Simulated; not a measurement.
# TbGe2Co2, LDA with spin-orbit coupling: a self-consistent calculation at fixed positions

Program: an electronic-structure code (development build), plane waves with its own PAW datasets. The cell is strained, with displaced atoms. It was generated, and needn't be a real material.

## Input

Lengths are in Å, energies in eV and positions fractional. Keys for the starting density, mixing and convergence are left out.

```yaml
crystal:
  lattice:
    - [0.059704, 3.999927, -0.004888]
    - [4.053723, 0.059704, -0.033031]
    - [2.098648, 2.036021, -5.073016]
  atoms:
    - { symbol: Tb, position: [0.997448, 0.970083, 0.01106], spin: 6, spin_axis: [0.01492, 0.99989, -0.00122] }
    - { symbol: Ge, position: [0.354979, 0.359868, 0.241001] }
    - { symbol: Ge, position: [0.579377, 0.600192, 0.742713] }
    - { symbol: Co, position: [0.758911, 0.27132, 0.491448], spin: 3, spin_axis: [0.01492, 0.99989, -0.00122] }
    - { symbol: Co, position: [0.304812, 0.77887, 0.528178], spin: 3, spin_axis: [0.01492, 0.99989, -0.00122] }
kpoints:
  mp_grid: { grid: [5, 5, 4], shift: [0.0, 0.0, 0.5] }
magnetization:
  noncollinear: true
  spin_orbit: true
scf:
  occupations: { method: fermi_dirac }
hamiltonian:
  pseudopotentials: { kind: paw_fr }
  xc: lda
basis:
  ecutwfc: 420
```

## Result

- Free energy: -28303.3880 eV per cell, -5660.6776 eV per atom (its zero depends on the PAW datasets)
- Energy extrapolated to zero smearing: -28303.2277 eV per cell
- Valence electrons: 81
- k-points at the start of the run: 100
- Spin: spinor wavefunctions
- Total spin moment of the cell: about (0.2, 0.5, 5.9) μB

Electrons near each atom are the smooth valence density's integral over a sphere (radii in Å: Tb 1.40, Ge 1.40, Co 1.39). The spheres may overlap, only waves up to 11 Å⁻¹ are summed, and the values aren't ionic charges. The spin moments are the program's own, under a smooth weight round each atom that overlaps its neighbours', so an atom can show some of a neighbour's spin and they needn't add up to the total.

| Atom | Electrons | Spin moment (x, y, z), μB |
|---|---|---|
| Tb 1 | 16.76 | 0.17, 0.44, 5.53 |
| Ge 2 | 13.34 | 0.00, 0.00, 0.00 |
| Ge 3 | 13.95 | 0.00, 0.00, 0.00 |
| Co 4 | 16.90 | 0.00, 0.00, 0.05 |
| Co 5 | 17.27 | 0.00, 0.00, 0.05 |

Long-wave Fourier components of the smooth valence density, as its integral over the cell times exp(-iG·r), in electrons:

| h k l | d, Å | Re | Im |
|---|---|---|---|
| 0 0 1 | 5.053 | -14.6 | 0.79 |
| 0 1 1 | 3.783 | -5.20 | -0.19 |
| 0 1 0 | 3.740 | -1.87 | 0.45 |
| 1 0 1 | 3.721 | 6.66 | -6.17 |
| 1 0 0 | 3.716 | -6.71 | -2.38 |
| 1 1 1 | 2.889 | 6.84 | 18.4 |
| 1 -1 0 | 2.805 | 5.04 | 0.70 |
| 0 1 2 | 2.612 | 28.4 | 1.79 |
| 1 0 2 | 2.579 | 14.6 | 5.57 |
| 1 0 -1 | 2.574 | 21.9 | 2.56 |
| 0 1 -1 | 2.570 | 23.8 | 3.24 |
| 0 0 2 | 2.527 | 14.4 | -5.93 |
| 1 1 2 | 2.523 | 26.9 | -9.91 |
| 1 1 0 | 2.494 | 32.3 | -5.30 |

This state isn't known to be the ground state. An open f shell has many self-consistent states, and a run often ends in a higher one.
